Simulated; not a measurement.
# NLi2Zn, PBE0: a self-consistent calculation at fixed positions

Program: an electronic-structure code (development build), plane waves with its own PAW datasets. The system is an isolated atom, molecule or cluster in a periodic box.

## Input

Lengths are in Å, energies in eV and positions fractional. Keys for the starting density, mixing and convergence are left out.

```yaml
crystal:
  lattice:
    - [10.028747, 0.0, 0.0]
    - [0.0, 11.92527, 0.0]
    - [0.0, 0.0, 9.388317]
  atoms:
    - { symbol: "N", position: [0.400936902, 0.508602706, 0.53928912], spin: 0.25 }
    - { symbol: Li, position: [0.439795491, 0.364908234, 0.429277356], spin: 0.25 }
    - { symbol: Zn, position: [0.599063098, 0.465068817, 0.570722644], spin: 0.25 }
    - { symbol: Li, position: [0.524159393, 0.635091766, 0.463164269], spin: 0.25 }
kpoints:
  mp_grid: { grid: [1, 1, 1], shift: [0, 0, 0] }
magnetization:
  spin_polarized: true
scf:
  occupations: { method: fermi_dirac }
hamiltonian:
  pseudopotentials: { kind: paw }
  xc: pbe0
basis:
  ecutwfc: 420
```

## Result

- Free energy: -4107.8310 eV per cell, -1026.9578 eV per atom (its zero depends on the PAW datasets)
- Energy extrapolated to zero smearing: -4107.8310 eV per cell
- Valence electrons: 23
- k-points at the start of the run: 1
- Spin: collinear
- Total spin moment of the cell: about 1.0 μB

Electrons near each atom are the smooth valence density's integral over a sphere (radii in Å: N 1.02, Li 1.40, Zn 1.40). The spheres may overlap, only waves up to 11 Å⁻¹ are summed, and the values aren't ionic charges. The spin moments are the program's own, from other spheres that don't overlap.

| Atom | Electrons | Spin moment, μB |
|---|---|---|
| N 1 | 4.47 | 0.63 |
| Li 2 | 2.63 | -0.01 |
| Zn 3 | 11.11 | 0.03 |
| Li 4 | 2.59 | -0.01 |

Long-wave Fourier components of the smooth valence density, as its integral over the cell times exp(-iG·r), in electrons:

| h k l | d, Å | Re | Im |
|---|---|---|---|
| 0 1 0 | 11.925 | -20.5 | -2.28 |
| 1 0 0 | 10.029 | -18.5 | 3.11 |
| 0 0 1 | 9.388 | -20.3 | 4.72 |
| 1 1 0 | 7.675 | 17.1 | -1.37 |
| 1 -1 0 | 7.675 | 15.5 | -4.69 |
| 0 1 1 | 7.377 | 18.7 | -3.02 |
| 0 1 -1 | 7.377 | 17.4 | 6.73 |
| 1 0 1 | 6.854 | 14.1 | -6.01 |
| 1 0 -1 | 6.854 | 18.6 | 0.91 |
| 0 2 0 | 5.963 | 14.5 | 4.05 |
| 1 1 1 | 5.942 | -13.5 | 5.72 |
| 1 1 -1 | 5.942 | -16.7 | -3.38 |
| 1 -1 1 | 5.942 | -11.2 | 6.61 |
| 1 -1 -1 | 5.942 | -16.3 | 1.06 |

This state isn't known to be the ground state.
